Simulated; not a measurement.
# Zr2Ti2As2, a composed functional: a self-consistent calculation at fixed positions

Program: an electronic-structure code (development build), plane waves with its own PAW datasets. The cell is strained, with displaced atoms. It was generated, and needn't be a real material.

## Input

Lengths are in Å, energies in eV and positions fractional. Keys for the starting density, mixing and convergence are left out.

```yaml
crystal:
  lattice:
    - [-0.012088, 3.799059, -0.012585]
    - [3.846277, -0.012088, 0.013839]
    - [1.890091, 1.918042, -7.433047]
  atoms:
    - { symbol: Zr, position: [0.345514, 0.30809, 0.355541] }
    - { symbol: Zr, position: [0.684176, 0.692604, 0.647341] }
    - { symbol: Ti, position: [0.515502, 0.012024, 0.998613], spin: 1.0 }
    - { symbol: Ti, position: [0.021487, 0.519335, 0.991486], spin: 1.0 }
    - { symbol: As, position: [0.126477, 0.126277, 0.739611] }
    - { symbol: As, position: [0.865096, 0.853294, 0.264422] }
kpoints:
  mp_grid: { grid: [5, 5, 3], shift: [0, 0, 0] }
magnetization:
  spin_polarized: true
scf:
  occupations: { method: fermi_dirac }
hamiltonian:
  pseudopotentials: { kind: paw }
  xc:
    exchange: pbe
    correlation: pbe
    exx: { coeff: 0.433, omega: 0.235 }
basis:
  ecutwfc: 420
```

## Result

- Free energy: -23096.4808 eV per cell, -3849.4135 eV per atom (its zero depends on the PAW datasets)
- Energy extrapolated to zero smearing: -23096.4623 eV per cell
- Valence electrons: 78
- k-points at the start of the run: 38
- Spin: collinear
- Total spin moment of the cell: about 0.0 μB

Electrons near each atom are the smooth valence density's integral over a sphere (radii in Å: Zr 1.40, Ti 1.40, As 1.40). The spheres may overlap, only waves up to 11 Å⁻¹ are summed, and the values aren't ionic charges. The spin moments are the program's own, from other spheres that don't overlap.

| Atom | Electrons | Spin moment, μB |
|---|---|---|
| Zr 1 | 9.95 | 0.00 |
| Zr 2 | 9.97 | 0.01 |
| Ti 3 | 11.01 | -0.75 |
| Ti 4 | 11.00 | 0.76 |
| As 5 | 14.49 | 0.00 |
| As 6 | 14.44 | 0.00 |

Long-wave Fourier components of the smooth valence density, as its integral over the cell times exp(-iG·r), in electrons:

| h k l | d, Å | Re | Im |
|---|---|---|---|
| 0 0 1 | 7.433 | 6.89 | 0.83 |
| 0 1 0 | 3.730 | 9.62 | 1.38 |
| 0 1 1 | 3.717 | 8.14 | 0.93 |
| 0 0 2 | 3.717 | -9.29 | 1.71 |
| 1 0 1 | 3.687 | 9.47 | 0.88 |
| 1 0 0 | 3.675 | 8.24 | 0.78 |
| 0 1 -1 | 3.049 | -4.93 | -0.50 |
| 0 1 2 | 3.028 | -3.84 | -1.17 |
| 1 0 2 | 3.025 | -4.63 | -0.91 |
| 1 0 -1 | 3.005 | -4.43 | -2.19 |
| 1 -1 0 | 2.711 | 15.7 | -1.41 |
| 1 1 1 | 2.694 | 15.9 | 2.81 |
| 1 -1 1 | 2.555 | -21.2 | 0.60 |
| 1 -1 -1 | 2.539 | -17.6 | 0.98 |

This state isn't known to be the ground state.
